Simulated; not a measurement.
# F2Se2Ho2, LDA: a self-consistent calculation at fixed positions

Program: an electronic-structure code (development build), plane waves with its own PAW datasets. The cell is a known structure type with other elements put in, then strained and with its atoms displaced. It was generated, and needn't be a real material.

## Input

Lengths are in Å, energies in eV and positions fractional. Keys for the starting density, mixing and convergence are left out.

```yaml
crystal:
  lattice:
    - [3.924092, 0.034603, 0.032986]
    - [0.034603, 3.879655, -0.131417]
    - [0.059748, -0.238037, 6.976425]
  atoms:
    - { symbol: F, position: [0.772641, 0.248901, 0.005731] }
    - { symbol: F, position: [0.18423, 0.760588, 0.031213] }
    - { symbol: Se, position: [0.251151, 0.255453, 0.651448] }
    - { symbol: Se, position: [0.754758, 0.704105, 0.34731] }
    - { symbol: Ho, position: [0.263939, 0.208803, 0.234472] }
    - { symbol: Ho, position: [0.748214, 0.76634, 0.805879] }
kpoints:
  mp_grid: { grid: [5, 5, 3], shift: [0.0, 0.5, 0.5] }
magnetization:
  spin_polarized: false
scf:
  occupations: { method: fermi_dirac }
  lower_state_search: "off"
hamiltonian:
  pseudopotentials: { kind: paw }
  xc: lda
basis:
  ecutwfc: 420
```

## Result

- Free energy: -34559.5713 eV per cell, -5759.9286 eV per atom (its zero depends on the PAW datasets)
- Energy extrapolated to zero smearing: -34558.8783 eV per cell
- Valence electrons: 88
- k-points at the start of the run: 38
- Spin: not polarised

Electrons near each atom are the smooth valence density's integral over a sphere (radii in Å: F 0.96, Se 1.40, Ho 1.40). The spheres may overlap, only waves up to 11 Å⁻¹ are summed, and the values aren't ionic charges.

| Atom | Electrons |
|---|---|
| F 1 | 6.70 |
| F 2 | 6.71 |
| Se 3 | 15.04 |
| Se 4 | 15.07 |
| Ho 5 | 18.96 |
| Ho 6 | 18.88 |

Long-wave Fourier components of the smooth valence density, as the integral over the cell of the density times exp(-iG·r), in electrons:

| h k l | d, Å | Re | Im |
|---|---|---|---|
| 0 0 1 | 6.963 | 4.49 | -2.68 |
| 1 0 0 | 3.923 | 2.04 | 0.48 |
| 0 1 0 | 3.872 | 2.05 | -0.12 |
| 0 1 -1 | 3.487 | 11.6 | 3.90 |
| 0 0 2 | 3.482 | -22.7 | 4.03 |
| 1 0 1 | 3.445 | -7.13 | 4.55 |
| 1 0 -1 | 3.392 | 12.6 | 3.94 |
| 0 1 1 | 3.290 | -4.45 | 3.81 |
| 1 1 0 | 2.782 | -35.7 | -2.16 |
| 1 -1 0 | 2.731 | 34.7 | -7.40 |
| 0 1 -2 | 2.682 | 24.7 | 4.26 |
| 1 0 2 | 2.627 | -26.7 | 2.83 |
| 1 1 -1 | 2.616 | 20.7 | 3.16 |
| 1 -1 1 | 2.596 | -23.7 | 1.51 |

This state isn't known to be the ground state. Spin polarisation was switched off, and a magnetic state may lie much lower.
